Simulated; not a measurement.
# F4S4Hg6, PBE: a self-consistent calculation at fixed positions

Program: an electronic-structure code (development build), plane waves with its own PAW datasets. The cell matches entry 1528807 of the Crystallography Open Database, at 1.007 times its volume per atom.

## Input

Lengths are in Å, energies in eV and positions fractional. Keys for the starting density, mixing and convergence are left out.

```yaml
crystal:
  lattice:
    - [-4.079199, 4.079199, 4.079199]
    - [4.079199, -4.079199, 4.079199]
    - [4.079199, 4.079199, -4.079199]
  atoms:
    - { symbol: F, position: [0.08, 0.08, 0.08] }
    - { symbol: F, position: [0.5, 0.0, 0.42] }
    - { symbol: F, position: [0.42, 0.5, 0.0] }
    - { symbol: F, position: [0.0, 0.42, 0.5] }
    - { symbol: S, position: [0.576, 0.576, 0.576] }
    - { symbol: S, position: [0.5, 0.0, 0.924] }
    - { symbol: S, position: [0.924, 0.5, 0.0] }
    - { symbol: S, position: [0.0, 0.924, 0.5] }
    - { symbol: Hg, position: [0.25, 0.578, 0.328] }
    - { symbol: Hg, position: [0.75, 0.922, 0.172] }
    - { symbol: Hg, position: [0.328, 0.25, 0.578] }
    - { symbol: Hg, position: [0.172, 0.75, 0.922] }
    - { symbol: Hg, position: [0.578, 0.328, 0.25] }
    - { symbol: Hg, position: [0.922, 0.172, 0.75] }
kpoints:
  mp_grid: { grid: [3, 3, 3], shift: [0.5, 0.5, 0.5] }
magnetization:
  spin_polarized: false
scf:
  occupations: { method: fermi_dirac }
  lower_state_search: "off"
hamiltonian:
  pseudopotentials: { kind: paw }
  xc: pbe
basis:
  ecutwfc: 420
```

## Result

- Free energy: -89721.7994 eV per cell, -6408.7000 eV per atom (its zero depends on the PAW datasets)
- Energy extrapolated to zero smearing: -89721.7994 eV per cell
- Valence electrons: 172
- k-points at the start of the run: 4
- Spin: not polarised

Electrons near each atom are the smooth valence density's integral over a sphere (radii in Å: F 0.96, S 1.32, Hg 1.40). The spheres may overlap, only waves up to 11 Å⁻¹ are summed, and the values aren't ionic charges.

| Atom | Electrons |
|---|---|
| F 1 | 6.62 |
| F 2 | 6.62 |
| F 3 | 6.62 |
| F 4 | 6.62 |
| S 5 | 5.41 |
| S 6 | 5.41 |
| S 7 | 5.41 |
| S 8 | 5.41 |
| Hg 9 | 18.57 |
| Hg 10 | 18.57 |
| Hg 11 | 18.57 |
| Hg 12 | 18.57 |
| Hg 13 | 18.57 |
| Hg 14 | 18.57 |

Long-wave Fourier components of the smooth valence density, as its integral over the cell times exp(-iG·r), in electrons:

| h k l | d, Å | Re | Im |
|---|---|---|---|
| 0 0 1 | 5.769 | 0.00 | -16.3 |
| 0 1 0 | 5.769 | 0.00 | -16.3 |
| 0 1 -1 | 5.769 | 0.00 | 16.3 |
| 1 0 0 | 5.769 | 0.00 | -16.3 |
| 1 0 -1 | 5.769 | 0.00 | -16.3 |
| 1 -1 0 | 5.769 | 0.00 | 16.3 |
| 1 1 -1 | 4.079 | -8.57 | 0.00 |
| 1 -1 1 | 4.079 | -8.57 | 0.00 |
| 1 -1 -1 | 4.079 | -8.57 | 0.00 |
| 0 1 1 | 3.331 | 18.4 | 29.1 |
| 0 1 -2 | 3.331 | 18.4 | 29.1 |
| 1 0 1 | 3.331 | 18.4 | 29.1 |
| 1 0 -2 | 3.331 | -18.4 | -29.1 |
| 1 -2 0 | 3.331 | 18.4 | 29.1 |

This state isn't known to be the ground state.
